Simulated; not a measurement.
# As4Pa2, a composed functional: a self-consistent calculation at fixed positions

Program: an electronic-structure code (development build), plane waves with its own PAW datasets. The cell is strained, with displaced atoms. It was generated, and needn't be a real material.

## Input

Lengths are in Å, energies in eV and positions fractional. Keys for the starting density, mixing and convergence are left out.

```yaml
crystal:
  lattice:
    - [4.068365, -0.035492, -0.01968]
    - [-0.035492, 4.069396, 0.03823]
    - [-0.040307, 0.0783, 8.503255]
  atoms:
    - { symbol: As, position: [0.992892, 0.541961, 0.352279] }
    - { symbol: As, position: [0.543044, 0.987623, 0.653224] }
    - { symbol: As, position: [0.010565, 0.916575, 0.983394] }
    - { symbol: As, position: [0.495895, 0.56071, 0.016079] }
    - { symbol: Pa, position: [0.011154, 0.455654, 0.756591] }
    - { symbol: Pa, position: [0.388235, 0.007536, 0.245294] }
kpoints:
  mp_grid: { grid: [3, 3, 1], shift: [0, 0, 0] }
magnetization:
  spin_polarized: false
scf:
  occupations: { method: fermi_dirac }
hamiltonian:
  pseudopotentials: { kind: paw }
  xc:
    exchange: pbe
    correlation: pbe
    exx: [{ coeff: 0.3, omega: 0.649 }, { coeff: 0.117 }]
basis:
  ecutwfc: 420
```

## Result

The hybrid ran on the mesh above. Its free energy and density were then corrected to a 5×5×2 mesh, by adding the change that a PBE run showed between the two meshes.

- Free energy: -46727.9763 eV per cell, -7787.9960 eV per atom (its zero depends on the PAW datasets)
- Valence electrons: 86
- k-points at the start of the run: 5
- Spin: not polarised

Electrons near each atom are the smooth valence density's integral over a sphere (radii in Å: As 1.40, Pa 1.40). The spheres may overlap, only waves up to 11 Å⁻¹ are summed, and the values aren't ionic charges.

| Atom | Electrons |
|---|---|
| As 1 | 14.20 |
| As 2 | 14.10 |
| As 3 | 14.42 |
| As 4 | 14.33 |
| Pa 5 | 9.59 |
| Pa 6 | 9.67 |

Long-wave Fourier components of the smooth valence density, as its integral over the cell times exp(-iG·r), in electrons:

| h k l | d, Å | Re | Im |
|---|---|---|---|
| 0 0 1 | 8.502 | 12.3 | 0.33 |
| 0 0 2 | 4.251 | 1.11 | 0.52 |
| 0 1 0 | 4.068 | -0.09 | 12.1 |
| 1 0 0 | 4.068 | 2.07 | -2.53 |
| 0 1 1 | 3.697 | 2.33 | 15.4 |
| 1 0 -1 | 3.683 | 5.31 | 1.53 |
| 1 0 1 | 3.656 | -6.15 | -8.12 |
| 0 1 -1 | 3.644 | -3.62 | -0.61 |
| 0 1 2 | 2.967 | -3.50 | -6.90 |
| 1 0 -2 | 2.953 | -2.56 | -22.1 |
| 1 0 2 | 2.925 | 1.45 | 24.4 |
| 0 1 -2 | 2.913 | 0.45 | 24.3 |
| 1 -1 0 | 2.902 | -8.57 | -2.71 |
| 1 1 0 | 2.852 | -8.25 | 1.53 |

This state isn't known to be the ground state.
